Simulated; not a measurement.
# Y2P2O8, PBE: a self-consistent calculation at fixed positions

Program: an electronic-structure code (development build), plane waves with its own PAW datasets. The cell is a known structure type with other elements put in, at an estimated volume. It was generated, and needn't be a real material.

## Input

Lengths are in Å, energies in eV and positions fractional. Keys for the starting density, mixing and convergence are left out.

```yaml
crystal:
  lattice:
    - [-3.396367, 3.396367, 3.09025]
    - [3.396367, -3.396367, 3.09025]
    - [3.396367, 3.396367, -3.09025]
  atoms:
    - { symbol: "Y", position: [0.0, 0.0, 0.0] }
    - { symbol: "Y", position: [0.75, 0.25, 0.5] }
    - { symbol: P, position: [0.5, 0.5, 0.0] }
    - { symbol: P, position: [0.25, 0.75, 0.5] }
    - { symbol: O, position: [0.477, 0.301, 0.176] }
    - { symbol: O, position: [0.051, 0.375, 0.324] }
    - { symbol: O, position: [0.125, 0.301, 0.824] }
    - { symbol: O, position: [0.051, 0.727, 0.676] }
    - { symbol: O, position: [0.273, 0.949, 0.324] }
    - { symbol: O, position: [0.699, 0.523, 0.824] }
    - { symbol: O, position: [0.625, 0.949, 0.676] }
    - { symbol: O, position: [0.699, 0.875, 0.176] }
kpoints:
  mp_grid: { grid: [4, 4, 4], shift: [0.0, 0.0, 0.0] }
magnetization:
  spin_polarized: false
scf:
  occupations: { method: methfessel_paxton, width: 0.0121 }
  lower_state_search: "off"
hamiltonian:
  pseudopotentials: { kind: paw }
  xc: pbe
basis:
  ecutwfc: 420
```

## Result

- Free energy: -13759.0299 eV per cell, -1146.5858 eV per atom (its zero depends on the PAW datasets)
- Energy extrapolated to zero smearing: -13759.0299 eV per cell
- Valence electrons: 80
- k-points at the start of the run: 13
- Spin: not polarised

Electrons near each atom are the smooth valence density's integral over a sphere (radii in Å: Y 1.40, P 1.39, O 0.95). The spheres may overlap, only waves up to 11 Å⁻¹ are summed, and the values aren't ionic charges.

| Atom | Electrons |
|---|---|
| Y 1 | 9.33 |
| Y 2 | 9.33 |
| P 3 | 6.71 |
| P 4 | 6.71 |
| O 5 | 5.79 |
| O 6 | 5.79 |
| O 7 | 5.79 |
| O 8 | 5.79 |
| O 9 | 5.79 |
| O 10 | 5.79 |
| O 11 | 5.79 |
| O 12 | 5.79 |

Long-wave Fourier components of the smooth valence density, as its integral over the cell times exp(-iG·r), in electrons:

| h k l | d, Å | Re | Im |
|---|---|---|---|
| 0 1 0 | 4.571 | 5.46 | -5.46 |
| 0 1 -1 | 4.571 | 5.46 | 5.46 |
| 1 0 0 | 4.571 | 5.46 | 5.46 |
| 1 0 -1 | 4.571 | 5.46 | -5.46 |
| 1 -1 1 | 3.396 | 23.5 | 0.00 |
| 1 -1 -1 | 3.396 | 23.5 | 0.00 |
| 0 1 1 | 2.726 | -4.32 | -4.32 |
| 0 1 -2 | 2.726 | -4.32 | 4.32 |
| 1 0 1 | 2.726 | -4.32 | 4.32 |
| 1 0 -2 | 2.726 | -4.32 | -4.32 |
| 1 -2 0 | 2.726 | -4.32 | 4.32 |
| 1 -2 1 | 2.726 | -4.32 | -4.32 |
| 2 -1 0 | 2.726 | -4.32 | 4.32 |
| 2 -1 -1 | 2.726 | -4.32 | -4.32 |

This state isn't known to be the ground state.
